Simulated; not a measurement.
# Ag2As4Ce2, PBE: a self-consistent calculation at fixed positions

Program: an electronic-structure code (development build), plane waves with its own PAW datasets. The cell matches entry 1525868 of the Crystallography Open Database, at 1.018 times its volume per atom.

## Input

Lengths are in Å, energies in eV and positions fractional. Keys for the starting density, mixing and convergence are left out.

```yaml
crystal:
  lattice:
    - [4.10186662, 0.0, 0.0]
    - [0.0, 4.10186662, 0.0]
    - [0.0, 0.0, 10.58858386]
  atoms:
    - { symbol: Ag, position: [0.75, 0.25, 0.0], spin: 0.0 }
    - { symbol: Ag, position: [0.25, 0.75, 0.0], spin: 0.0 }
    - { symbol: As, position: [0.25, 0.25, 0.1747], spin: 0.0 }
    - { symbol: As, position: [0.75, 0.75, 0.8253], spin: 0.0 }
    - { symbol: Ce, position: [0.25, 0.25, 0.7293], spin: 1.0 }
    - { symbol: Ce, position: [0.75, 0.75, 0.2707], spin: 1.0 }
    - { symbol: As, position: [0.75, 0.25, 0.5], spin: 0.0 }
    - { symbol: As, position: [0.25, 0.75, 0.5], spin: 0.0 }
kpoints:
  mp_grid: { grid: [5, 5, 2], shift: [0.5, 0.5, 0.0] }
magnetization:
  spin_polarized: true
scf:
  occupations: { method: gaussian, width: 0.0688 }
hamiltonian:
  pseudopotentials: { kind: paw }
  xc: pbe
basis:
  ecutwfc: 420
```

## Result

- Free energy: -47763.0014 eV per cell, -5970.3752 eV per atom (its zero depends on the PAW datasets)
- Energy extrapolated to zero smearing: -47762.9826 eV per cell
- Valence electrons: 122
- k-points at the start of the run: 26 (the crystal's symmetry wasn't imposed)
- Spin: collinear
- Total spin moment of the cell: about 1.4 μB

Electrons near each atom are the smooth valence density's integral over a sphere (radii in Å: Ag 1.40, As 1.40, Ce 1.40). The spheres may overlap, only waves up to 11 Å⁻¹ are summed, and the values aren't ionic charges. The spin moments are the program's own, from other spheres that don't overlap.

| Atom | Electrons | Spin moment, μB |
|---|---|---|
| Ag 1 | 18.13 | -0.01 |
| Ag 2 | 18.13 | -0.01 |
| As 3 | 14.11 | -0.03 |
| As 4 | 14.11 | -0.03 |
| Ce 5 | 9.30 | 0.68 |
| Ce 6 | 9.30 | 0.66 |
| As 7 | 13.89 | 0.00 |
| As 8 | 13.89 | 0.00 |

Long-wave Fourier components of the smooth valence density, as the integral over the cell of the density times exp(-iG·r), in electrons:

| h k l | d, Å | Re | Im |
|---|---|---|---|
| 0 0 1 | 10.589 | 18.0 | 0.00 |
| 0 0 2 | 5.294 | 27.2 | 0.00 |
| 0 1 1 | 3.825 | -7.95 | 0.00 |
| 0 1 -1 | 3.825 | 7.95 | 0.00 |
| 1 0 1 | 3.825 | -7.95 | 0.00 |
| 1 0 -1 | 3.825 | 7.95 | 0.00 |
| 0 0 3 | 3.530 | -11.6 | 0.00 |
| 0 1 2 | 3.243 | -19.8 | 0.00 |
| 0 1 -2 | 3.243 | 19.8 | 0.00 |
| 1 0 2 | 3.243 | -19.8 | 0.00 |
| 1 0 -2 | 3.243 | 19.8 | 0.00 |
| 1 1 0 | 2.901 | 16.1 | 0.00 |
| 1 -1 0 | 2.901 | -16.1 | 0.00 |
| 1 1 1 | 2.797 | -2.88 | 0.00 |

This state isn't known to be the ground state. An open f shell has many self-consistent states, and a run often ends in a higher one.
